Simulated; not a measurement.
# Fe10Pb4, a composed functional: a self-consistent calculation at fixed positions

Program: an electronic-structure code (development build), plane waves with its own PAW datasets. The cell is a known structure type with other elements put in, at an estimated volume. It was generated, and needn't be a real material.

## Input

Lengths are in Å, energies in eV and positions fractional. Keys for the starting density, mixing and convergence are left out.

```yaml
crystal:
  lattice:
    - [0.0, 5.230487, 0.0]
    - [6.655801, -2.615243, 0.0]
    - [0.78073, 0.0, -5.760013]
  atoms:
    - { symbol: Fe, position: [0.192, 0.198, 0.564] }
    - { symbol: Fe, position: [0.994, 0.802, 0.936] }
    - { symbol: Fe, position: [0.808, 0.802, 0.436] }
    - { symbol: Fe, position: [0.006, 0.198, 0.064] }
    - { symbol: Fe, position: [0.818, 0.444, 0.7] }
    - { symbol: Fe, position: [0.374, 0.556, 0.8] }
    - { symbol: Fe, position: [0.182, 0.556, 0.3] }
    - { symbol: Fe, position: [0.626, 0.444, 0.2] }
    - { symbol: Fe, position: [0.591, 0.0, 0.75] }
    - { symbol: Fe, position: [0.409, 0.0, 0.25] }
    - { symbol: Pb, position: [0.4163, 0.2246, 0.9257] }
    - { symbol: Pb, position: [0.1917, 0.7754, 0.5743] }
    - { symbol: Pb, position: [0.5837, 0.7754, 0.0743] }
    - { symbol: Pb, position: [0.8083, 0.2246, 0.4257] }
kpoints:
  mp_grid: { grid: [4, 3, 3], shift: [0.5, 0.5, 0.0] }
magnetization:
  spin_polarized: false
scf:
  occupations: { method: gaussian, width: 0.0908 }
  lower_state_search: "off"
hamiltonian:
  pseudopotentials: { kind: paw }
  xc: { exchange: r2scan, correlation: pbesol }
basis:
  ecutwfc: 500
```

## Result

- Free energy: -92608.4893 eV per cell, -6614.8921 eV per atom (its zero depends on the PAW datasets)
- Energy extrapolated to zero smearing: -92608.4141 eV per cell
- Valence electrons: 216
- k-points at the start of the run: 18
- Spin: not polarised

Electrons near each atom are the smooth valence density's integral over a sphere (radii in Å: Fe 1.40, Pb 1.40). The spheres may overlap, only waves up to 11 Å⁻¹ are summed, and the values aren't ionic charges.

| Atom | Electrons |
|---|---|
| Fe 1 | 15.85 |
| Fe 2 | 15.85 |
| Fe 3 | 15.85 |
| Fe 4 | 15.85 |
| Fe 5 | 15.92 |
| Fe 6 | 15.92 |
| Fe 7 | 15.92 |
| Fe 8 | 15.92 |
| Fe 9 | 16.31 |
| Fe 10 | 16.31 |
| Pb 11 | 12.98 |
| Pb 12 | 12.98 |
| Pb 13 | 12.98 |
| Pb 14 | 12.98 |

Long-wave Fourier components of the smooth valence density, as its integral over the cell times exp(-iG·r), in electrons:

| h k l | d, Å | Re | Im |
|---|---|---|---|
| 0 1 0 | 6.596 | 0.67 | 0.00 |
| 1 -1 0 | 4.862 | -4.57 | 0.00 |
| 1 0 0 | 4.862 | -4.57 | 0.00 |
| 1 -1 -1 | 3.810 | 11.8 | 0.00 |
| 1 0 1 | 3.810 | -11.8 | 0.00 |
| 1 0 -1 | 3.628 | -15.2 | 0.00 |
| 1 -1 1 | 3.628 | 15.2 | 0.00 |
| 1 1 0 | 3.366 | -6.47 | 0.00 |
| 1 -2 0 | 3.366 | -6.47 | 0.00 |
| 0 2 0 | 3.298 | -8.56 | 0.00 |
| 1 1 1 | 3.046 | -2.13 | 0.00 |
| 1 -2 -1 | 3.046 | 2.13 | 0.00 |
| 0 0 2 | 2.880 | -10.6 | 0.00 |
| 1 1 -1 | 2.784 | 16.8 | 0.00 |

This state isn't known to be the ground state.
